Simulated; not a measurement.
# Tm2Os4, PBE: a self-consistent calculation at fixed positions

Program: an electronic-structure code (development build), plane waves with its own PAW datasets. The cell is a known structure type with other elements put in, then strained and with its atoms displaced. It was generated, and needn't be a real material.

## Input

Lengths are in Å, energies in eV and positions fractional. Keys for the starting density, mixing and convergence are left out.

```yaml
crystal:
  lattice:
    - [0.015174, 3.812585, 3.763007]
    - [3.693459, 0.0052, 3.772981]
    - [3.584425, 3.713525, 0.114234]
  atoms:
    - { symbol: Tm, position: [0.025727, 0.022661, 0.931905] }
    - { symbol: Tm, position: [0.291103, 0.15349, 0.2191] }
    - { symbol: Os, position: [0.616824, 0.659148, 0.618458] }
    - { symbol: Os, position: [0.142859, 0.627888, 0.568662] }
    - { symbol: Os, position: [0.708429, 0.563751, 0.096354] }
    - { symbol: Os, position: [0.648011, 0.164745, 0.611497] }
kpoints:
  mp_grid: { grid: [4, 4, 4], shift: [0.5, 0.0, 0.5] }
magnetization:
  spin_polarized: false
scf:
  occupations: { method: fermi_dirac }
  lower_state_search: "off"
hamiltonian:
  pseudopotentials: { kind: paw }
  xc: pbe
basis:
  ecutwfc: 420
```

## Result

- Free energy: -71359.6271 eV per cell, -11893.2712 eV per atom (its zero depends on the PAW datasets)
- Energy extrapolated to zero smearing: -71359.2802 eV per cell
- Valence electrons: 110
- k-points at the start of the run: 32
- Spin: not polarised

Electrons near each atom are the smooth valence density's integral over a sphere (radii in Å: Tm 1.40, Os 1.40). The spheres may overlap, only waves up to 11 Å⁻¹ are summed, and the values aren't ionic charges.

| Atom | Electrons |
|---|---|
| Tm 1 | 21.20 |
| Tm 2 | 21.30 |
| Os 3 | 15.12 |
| Os 4 | 15.17 |
| Os 5 | 15.25 |
| Os 6 | 15.26 |

Long-wave Fourier components of the smooth valence density, as its integral over the cell times exp(-iG·r), in electrons:

| h k l | d, Å | Re | Im |
|---|---|---|---|
| 1 1 1 | 4.323 | -6.86 | 1.28 |
| 0 1 0 | 4.317 | 9.46 | -4.92 |
| 1 0 0 | 4.297 | 2.00 | -1.26 |
| 0 0 1 | 4.148 | 1.72 | 3.33 |
| 1 0 1 | 3.758 | 0.85 | 4.88 |
| 1 1 0 | 3.708 | 2.60 | -12.0 |
| 0 1 1 | 3.629 | 2.28 | -8.69 |
| 2 1 1 | 2.678 | 27.0 | -3.93 |
| 1 -1 0 | 2.645 | 20.6 | -15.6 |
| 1 2 1 | 2.639 | 21.1 | 24.7 |
| 0 1 -1 | 2.603 | 24.9 | -5.72 |
| 1 1 2 | 2.577 | 21.5 | 18.5 |
| 1 0 -1 | 2.550 | 26.8 | -7.49 |
| 2 0 1 | 2.284 | 23.8 | 27.9 |

This state isn't known to be the ground state.
